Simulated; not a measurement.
# TmPd3Si, PBEsol: a self-consistent calculation at fixed positions

Program: an electronic-structure code (development build), plane waves with its own PAW datasets. The cell is a known structure type with other elements put in, at an estimated volume. It was generated, and needn't be a real material.

## Input

Lengths are in Å, energies in eV and positions fractional. Keys for the starting density, mixing and convergence are left out.

```yaml
crystal:
  lattice:
    - [4.257275, 0.0, 0.0]
    - [0.0, 4.257275, 0.0]
    - [0.0, 0.0, 4.257275]
  atoms:
    - { symbol: Tm, position: [0.0, 0.0, 0.0] }
    - { symbol: Pd, position: [0.0, 0.5, 0.5] }
    - { symbol: Pd, position: [0.5, 0.0, 0.5] }
    - { symbol: Pd, position: [0.5, 0.5, 0.0] }
    - { symbol: Si, position: [0.5, 0.5, 0.5] }
kpoints:
  mp_grid: { grid: [4, 4, 4], shift: [0.5, 0.5, 0.5] }
magnetization:
  spin_polarized: false
scf:
  occupations: { method: fermi_dirac, width: 0.0458 }
  lower_state_search: "off"
hamiltonian:
  pseudopotentials: { kind: paw }
  xc: pbesol
basis:
  ecutwfc: 420
```

## Result

- Free energy: -34137.9241 eV per cell, -6827.5848 eV per atom (its zero depends on the PAW datasets)
- Energy extrapolated to zero smearing: -34137.8319 eV per cell
- Valence electrons: 81
- k-points at the start of the run: 4
- Spin: not polarised

Electrons near each atom are the smooth valence density's integral over a sphere (radii in Å: Tm 1.40, Pd 1.40, Si 1.40). The spheres may overlap, only waves up to 11 Å⁻¹ are summed, and the values aren't ionic charges.

| Atom | Electrons |
|---|---|
| Tm 1 | 20.96 |
| Pd 2 | 17.78 |
| Pd 3 | 17.78 |
| Pd 4 | 17.78 |
| Si 5 | 5.87 |

Long-wave Fourier components of the smooth valence density, as its integral over the cell times exp(-iG·r), in electrons:

| h k l | d, Å | Re | Im |
|---|---|---|---|
| 0 0 1 | 4.257 | 2.06 | 0.00 |
| 0 1 0 | 4.257 | 2.06 | 0.00 |
| 1 0 0 | 4.257 | 2.06 | 0.00 |
| 0 1 1 | 3.010 | 5.23 | 0.00 |
| 0 1 -1 | 3.010 | 5.23 | 0.00 |
| 1 0 1 | 3.010 | 5.23 | 0.00 |
| 1 0 -1 | 3.010 | 5.23 | 0.00 |
| 1 1 0 | 3.010 | 5.23 | 0.00 |
| 1 -1 0 | 3.010 | 5.23 | 0.00 |
| 1 1 1 | 2.458 | 42.2 | 0.00 |
| 1 1 -1 | 2.458 | 42.2 | 0.00 |
| 1 -1 1 | 2.458 | 42.2 | 0.00 |
| 1 -1 -1 | 2.458 | 42.2 | 0.00 |
| 0 0 2 | 2.129 | 36.7 | 0.00 |

This state isn't known to be the ground state.
